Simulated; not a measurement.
# Ta2Nd2Hg8, a composed functional: a self-consistent calculation at fixed positions

Program: an electronic-structure code (development build), plane waves with its own PAW datasets. The cell is a known structure type with other elements put in, at an estimated volume. It was generated, and needn't be a real material.

## Input

Lengths are in Å, energies in eV and positions fractional. Keys for the starting density, mixing and convergence are left out.

```yaml
crystal:
  lattice:
    - [6.804113, 0.0, 0.0]
    - [0.0, 7.000905, 0.0]
    - [-0.736195, 0.0, 6.522173]
  atoms:
    - { symbol: Ta, position: [0.25, 0.3049, 0.0] }
    - { symbol: Ta, position: [0.75, 0.6951, 0.0] }
    - { symbol: Nd, position: [0.25, 0.7662, 0.5] }
    - { symbol: Nd, position: [0.75, 0.2338, 0.5] }
    - { symbol: Hg, position: [0.4947, 0.4351, 0.2692] }
    - { symbol: Hg, position: [0.0053, 0.4351, 0.7308] }
    - { symbol: Hg, position: [0.5053, 0.5649, 0.7308] }
    - { symbol: Hg, position: [0.9947, 0.5649, 0.2692] }
    - { symbol: Hg, position: [0.0981, 0.0832, 0.2507] }
    - { symbol: Hg, position: [0.4019, 0.0832, 0.7493] }
    - { symbol: Hg, position: [0.9019, 0.9168, 0.7493] }
    - { symbol: Hg, position: [0.5981, 0.9168, 0.2507] }
kpoints:
  mp_grid: { grid: [3, 3, 3], shift: [0.0, 0.0, 0.0] }
magnetization:
  spin_polarized: false
scf:
  occupations: { method: gaussian, width: 0.0349 }
  lower_state_search: standard
hamiltonian:
  pseudopotentials: { kind: paw }
  xc: { exchange: r2scan, correlation: pbe }
basis:
  ecutwfc: 500
```

## Result

- Free energy: -145163.7246 eV per cell, -12096.9770 eV per atom (its zero depends on the PAW datasets)
- Energy extrapolated to zero smearing: -145163.7099 eV per cell
- Valence electrons: 214
- k-points at the start of the run: 10
- Spin: not polarised

Electrons near each atom are the smooth valence density's integral over a sphere (radii in Å: Ta 1.40, Nd 1.40, Hg 1.40). The spheres may overlap, only waves up to 11 Å⁻¹ are summed, and the values aren't ionic charges.

| Atom | Electrons |
|---|---|
| Ta 1 | 11.32 |
| Ta 2 | 11.32 |
| Nd 3 | 11.80 |
| Nd 4 | 11.80 |
| Hg 5 | 18.89 |
| Hg 6 | 18.89 |
| Hg 7 | 18.89 |
| Hg 8 | 18.89 |
| Hg 9 | 18.72 |
| Hg 10 | 18.72 |
| Hg 11 | 18.72 |
| Hg 12 | 18.72 |

Long-wave Fourier components of the smooth valence density, as its integral over the cell times exp(-iG·r), in electrons:

| h k l | d, Å | Re | Im |
|---|---|---|---|
| 0 1 0 | 7.001 | -8.93 | 0.00 |
| 0 0 1 | 6.522 | -9.99 | 0.00 |
| 1 1 0 | 4.863 | -18.3 | 0.00 |
| 1 -1 0 | 4.863 | 18.3 | 0.00 |
| 0 1 1 | 4.772 | -1.54 | 0.00 |
| 0 1 -1 | 4.772 | -1.54 | 0.00 |
| 1 1 -1 | 4.059 | -32.8 | 0.00 |
| 1 -1 -1 | 4.059 | 32.8 | 0.00 |
| 1 1 1 | 3.756 | -32.1 | 0.00 |
| 1 -1 1 | 3.756 | 32.1 | 0.00 |
| 0 2 0 | 3.501 | 39.4 | 0.00 |
| 2 0 0 | 3.381 | 42.9 | 0.00 |
| 0 0 2 | 3.261 | -76.2 | 0.00 |
| 2 0 -1 | 3.149 | 39.4 | 0.00 |

This state isn't known to be the ground state.
